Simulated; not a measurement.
# Sn2Zr6, a composed functional: a self-consistent calculation at fixed positions

Program: an electronic-structure code (development build), plane waves with its own PAW datasets. The cell is strained, with displaced atoms. It was generated, and needn't be a real material.

## Input

Lengths are in Å, energies in eV and positions fractional. Keys for the starting density, mixing and convergence are left out.

```yaml
crystal:
  lattice:
    - [5.617931, 0.001468, 0.002753]
    - [0.001468, 5.614428, -0.000605]
    - [0.002753, -0.000605, 5.620389]
  atoms:
    - { symbol: Sn, position: [0.976629, 0.963722, 0.026305] }
    - { symbol: Sn, position: [0.51043, 0.477342, 0.529286] }
    - { symbol: Zr, position: [0.269315, 0.022774, 0.503394] }
    - { symbol: Zr, position: [0.48801, 0.765273, 0.004613] }
    - { symbol: Zr, position: [0.74396, 0.02107, 0.433295] }
    - { symbol: Zr, position: [0.51211, 0.261801, 0.992744] }
    - { symbol: Zr, position: [0.008491, 0.487431, 0.739324] }
    - { symbol: Zr, position: [0.983326, 0.529375, 0.236925] }
kpoints:
  mp_grid: { grid: [3, 3, 3], shift: [0.5, 0.5, 0.5] }
magnetization:
  spin_polarized: false
scf:
  occupations: { method: fermi_dirac, width: 0.1443 }
  lower_state_search: "off"
hamiltonian:
  pseudopotentials: { kind: paw }
  xc: { exchange: { pbe: 0.71, b88: 0.29 }, correlation: pbesol }
basis:
  ecutwfc: 420
```

## Result

- Free energy: -37253.0350 eV per cell, -4656.6294 eV per atom (its zero depends on the PAW datasets)
- Energy extrapolated to zero smearing: -37252.6826 eV per cell
- Valence electrons: 100
- k-points at the start of the run: 14
- Spin: not polarised

Electrons near each atom are the smooth valence density's integral over a sphere (radii in Å: Sn 1.40, Zr 1.40). The spheres may overlap, only waves up to 11 Å⁻¹ are summed, and the values aren't ionic charges.

| Atom | Electrons |
|---|---|
| Sn 1 | 12.57 |
| Sn 2 | 12.52 |
| Zr 3 | 10.14 |
| Zr 4 | 10.17 |
| Zr 5 | 10.28 |
| Zr 6 | 10.19 |
| Zr 7 | 10.13 |
| Zr 8 | 10.21 |

Long-wave Fourier components of the smooth valence density, as its integral over the cell times exp(-iG·r), in electrons:

| h k l | d, Å | Re | Im |
|---|---|---|---|
| 0 0 1 | 5.620 | 1.01 | -3.36 |
| 1 0 0 | 5.618 | -1.64 | 3.10 |
| 0 1 0 | 5.614 | 0.05 | -0.67 |
| 1 0 1 | 3.975 | 10.1 | -1.97 |
| 0 1 -1 | 3.973 | 1.74 | 12.5 |
| 1 1 0 | 3.972 | 3.40 | 5.10 |
| 0 1 1 | 3.972 | 7.52 | -0.74 |
| 1 0 -1 | 3.971 | 0.66 | 5.03 |
| 1 -1 0 | 3.970 | 2.04 | -4.35 |
| 1 1 1 | 3.245 | 4.72 | 2.86 |
| 1 -1 1 | 3.244 | 0.58 | 1.83 |
| 1 1 -1 | 3.243 | -2.06 | 2.83 |
| 1 -1 -1 | 3.241 | -0.92 | 0.97 |
| 0 0 2 | 2.810 | 23.9 | -2.83 |

This state isn't known to be the ground state.
